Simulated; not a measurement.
# Cu2Y2O4, PBE +U: a self-consistent calculation at fixed positions

Program: an electronic-structure code (development build), plane waves with its own PAW datasets. The cell is a known structure type with other elements put in, then strained and with its atoms displaced. It was generated, and needn't be a real material.

## Input

Lengths are in Å, energies in eV and positions fractional. Keys for the starting density, mixing and convergence are left out.

```yaml
crystal:
  lattice:
    - [1.703813, 2.96215, 0.000127]
    - [-1.705436, 2.963087, -0.000178]
    - [0.00108, -0.000105, 12.111427]
  atoms:
    - { symbol: Cu, position: [0.341493, 0.321041, 0.251382] }
    - { symbol: Cu, position: [0.67096, 0.657131, 0.743132] }
    - { symbol: "Y", position: [0.034057, 0.983403, 0.003046] }
    - { symbol: "Y", position: [0.022603, 0.988845, 0.50286] }
    - { symbol: O, position: [0.318002, 0.339721, 0.090259] }
    - { symbol: O, position: [0.662554, 0.67217, 0.586394] }
    - { symbol: O, position: [0.333516, 0.354399, 0.401272] }
    - { symbol: O, position: [0.660541, 0.672958, 0.914723] }
kpoints:
  mp_grid: { grid: [6, 6, 2], shift: [0.0, 0.0, 0.0] }
magnetization:
  spin_polarized: true
scf:
  occupations: { method: fermi_dirac }
hamiltonian:
  pseudopotentials: { kind: paw }
  xc: pbe
  hubbard: { projectors: atomic, sites: [{ species: Cu, l: d, u_eff: 5.63 }] }
basis:
  ecutwfc: 420
```

## Result

- Free energy: -23224.8031 eV per cell, -2903.1004 eV per atom (its zero depends on the PAW datasets)
- Energy extrapolated to zero smearing: -23224.8031 eV per cell
- Valence electrons: 84
- k-points at the start of the run: 40
- Spin: collinear, with every site's spin moment under 0.01 μB

Electrons near each atom are the smooth valence density's integral over a sphere (radii in Å: Cu 1.40, Y 1.40, O 0.95). The spheres may overlap, only waves up to 11 Å⁻¹ are summed, and the values aren't ionic charges.

| Atom | Electrons |
|---|---|
| Cu 1 | 18.74 |
| Cu 2 | 18.43 |
| Y 3 | 9.23 |
| Y 4 | 9.16 |
| O 5 | 5.74 |
| O 6 | 5.76 |
| O 7 | 5.72 |
| O 8 | 5.71 |

Long-wave Fourier components of the smooth valence density, as the integral over the cell of the density times exp(-iG·r), in electrons:

| h k l | d, Å | Re | Im |
|---|---|---|---|
| 0 0 1 | 12.111 | -0.73 | -0.61 |
| 0 0 2 | 6.056 | -8.00 | -1.62 |
| 0 0 3 | 4.037 | 3.45 | 0.36 |
| 0 0 4 | 3.028 | 28.3 | 0.59 |
| 1 1 0 | 2.963 | -12.8 | -1.22 |
| 0 1 0 | 2.956 | -13.2 | 0.53 |
| 1 0 0 | 2.954 | -13.4 | -1.60 |
| 1 1 -1 | 2.878 | -33.3 | -0.69 |
| 1 1 1 | 2.878 | 32.7 | 0.74 |
| 0 1 -1 | 2.872 | 33.4 | 0.46 |
| 0 1 1 | 2.871 | -32.2 | -1.51 |
| 1 0 1 | 2.870 | -32.2 | -0.28 |
| 1 0 -1 | 2.870 | 33.2 | -1.92 |
| 1 1 -2 | 2.661 | 21.1 | -1.84 |

This state isn't known to be the ground state.
